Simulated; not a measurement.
# In2Cd2I2Se4, PBE with spin-orbit coupling: a self-consistent calculation at fixed positions

Program: an electronic-structure code (development build), plane waves with its own PAW datasets. The cell is a known structure type with other elements put in, at an estimated volume. It was generated, and needn't be a real material.

## Input

Lengths are in Å, energies in eV and positions fractional. Keys for the starting density, mixing and convergence are left out.

```yaml
crystal:
  lattice:
    - [0.0, 4.096723, 0.0]
    - [6.674277, -2.048362, 0.0]
    - [0.152992, 0.0, -9.960158]
  atoms:
    - { symbol: In, position: [0.28679, 0.57358, 0.31286] }
    - { symbol: In, position: [0.71321, 0.42642, 0.68714] }
    - { symbol: Cd, position: [0.0, 0.0, 0.5] }
    - { symbol: Cd, position: [0.0, 0.0, 0.0] }
    - { symbol: I, position: [0.36088, 0.72176, 0.9234] }
    - { symbol: I, position: [0.63912, 0.27824, 0.0766] }
    - { symbol: Se, position: [0.92128, 0.84256, 0.25835] }
    - { symbol: Se, position: [0.07872, 0.15744, 0.74165] }
    - { symbol: Se, position: [0.35803, 0.71606, 0.55798] }
    - { symbol: Se, position: [0.64197, 0.28394, 0.44202] }
kpoints:
  mp_grid: { grid: [5, 3, 2], shift: [0.5, 0.0, 0.0] }
magnetization:
  noncollinear: true
  spin_orbit: true
scf:
  occupations: { method: fermi_dirac }
hamiltonian:
  pseudopotentials: { kind: paw_fr }
  xc: pbe
basis:
  ecutwfc: 420
```

## Result

- Free energy: -64626.1177 eV per cell, -6462.6118 eV per atom (its zero depends on the PAW datasets)
- Energy extrapolated to zero smearing: -64626.0748 eV per cell
- Valence electrons: 164
- k-points at the start of the run: 16
- Spin: spinor wavefunctions, with every site's spin moment under 0.01 μB

Electrons near each atom are the smooth valence density's integral over a sphere (radii in Å: In 1.40, Cd 1.40, I 1.40, Se 1.40). The spheres may overlap, only waves up to 11 Å⁻¹ are summed, and the values aren't ionic charges.

| Atom | Electrons |
|---|---|
| In 1 | 11.29 |
| In 2 | 11.29 |
| Cd 3 | 18.71 |
| Cd 4 | 18.71 |
| I 5 | 15.11 |
| I 6 | 15.11 |
| Se 7 | 14.98 |
| Se 8 | 14.98 |
| Se 9 | 14.98 |
| Se 10 | 14.98 |

Long-wave Fourier components of the smooth valence density, as its integral over the cell times exp(-iG·r), in electrons:

| h k l | d, Å | Re | Im |
|---|---|---|---|
| 0 0 1 | 9.960 | -11.2 | 0.00 |
| 0 1 0 | 6.673 | 20.7 | 0.00 |
| 0 1 1 | 5.584 | 17.1 | 0.00 |
| 0 1 -1 | 5.505 | -1.79 | 0.00 |
| 0 0 2 | 4.980 | 28.5 | 0.00 |
| 0 1 2 | 4.021 | 10.9 | 0.00 |
| 0 1 -2 | 3.962 | 33.8 | 0.00 |
| 1 0 0 | 3.916 | 17.4 | 0.00 |
| 1 -1 0 | 3.916 | 17.4 | 0.00 |
| 1 -1 -1 | 3.650 | 12.4 | 0.00 |
| 1 0 1 | 3.650 | 12.4 | 0.00 |
| 1 0 -1 | 3.639 | -9.77 | 0.00 |
| 1 -1 1 | 3.639 | -9.76 | 0.00 |
| 0 2 0 | 3.337 | -12.7 | 0.00 |

This state isn't known to be the ground state.
